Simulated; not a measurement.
# BaMg4Ge3, PBE: a self-consistent calculation at fixed positions

Program: an electronic-structure code (development build), plane waves with its own PAW datasets. The cell is strained, with displaced atoms. It was generated, and needn't be a real material.

## Input

Lengths are in Å, energies in eV and positions fractional. Keys for the starting density, mixing and convergence are left out.

```yaml
crystal:
  lattice:
    - [4.671656, 0.034529, -0.08288]
    - [0.034529, 4.552322, -0.145377]
    - [-0.156441, -0.274408, 8.494991]
  atoms:
    - { symbol: Ba, position: [0.016839, 0.0052, 0.003414] }
    - { symbol: Mg, position: [0.031404, 0.4936, 0.322109] }
    - { symbol: Mg, position: [0.488872, 0.988787, 0.307949] }
    - { symbol: Mg, position: [0.016655, 0.496278, 0.680591] }
    - { symbol: Mg, position: [0.499089, 0.007712, 0.674399] }
    - { symbol: Ge, position: [0.989431, 0.993037, 0.493226] }
    - { symbol: Ge, position: [0.502702, 0.51499, 0.154878] }
    - { symbol: Ge, position: [0.490799, 0.52335, 0.848656] }
kpoints:
  mp_grid: { grid: [4, 4, 2], shift: [0.5, 0.0, 0.5] }
magnetization:
  spin_polarized: false
scf:
  occupations: { method: fermi_dirac }
  lower_state_search: "off"
hamiltonian:
  pseudopotentials: { kind: paw }
  xc: pbe
basis:
  ecutwfc: 420
```

## Result

- Free energy: -26532.4397 eV per cell, -3316.5550 eV per atom (its zero depends on the PAW datasets)
- Energy extrapolated to zero smearing: -26532.4204 eV per cell
- Valence electrons: 92
- k-points at the start of the run: 16
- Spin: not polarised

Electrons near each atom are the smooth valence density's integral over a sphere (radii in Å: Ba 1.40, Mg 1.40, Ge 1.40). The spheres may overlap, only waves up to 11 Å⁻¹ are summed, and the values aren't ionic charges.

| Atom | Electrons |
|---|---|
| Ba 1 | 7.41 |
| Mg 2 | 9.03 |
| Mg 3 | 9.07 |
| Mg 4 | 9.00 |
| Mg 5 | 8.98 |
| Ge 6 | 13.06 |
| Ge 7 | 13.07 |
| Ge 8 | 13.03 |

Long-wave Fourier components of the smooth valence density, as the integral over the cell of the density times exp(-iG·r), in electrons:

| h k l | d, Å | Re | Im |
|---|---|---|---|
| 0 0 1 | 8.478 | -5.26 | -1.27 |
| 1 0 0 | 4.669 | -5.95 | -3.50 |
| 0 1 0 | 4.545 | -5.62 | 2.81 |
| 0 0 2 | 4.239 | -12.1 | -0.10 |
| 1 0 -1 | 4.152 | -18.9 | -0.41 |
| 0 1 -1 | 4.117 | -18.8 | 1.90 |
| 1 0 1 | 4.030 | -19.6 | -0.26 |
| 0 1 1 | 3.903 | -17.9 | 0.28 |
| 1 1 0 | 3.279 | 5.10 | -0.42 |
| 1 -1 0 | 3.235 | 4.94 | 5.05 |
| 0 1 -2 | 3.204 | 21.6 | 0.21 |
| 1 0 -2 | 3.195 | 20.1 | 0.47 |
| 1 1 -1 | 3.134 | 17.9 | -2.80 |
| 1 0 2 | 3.084 | 22.4 | 3.88 |

This state isn't known to be the ground state.
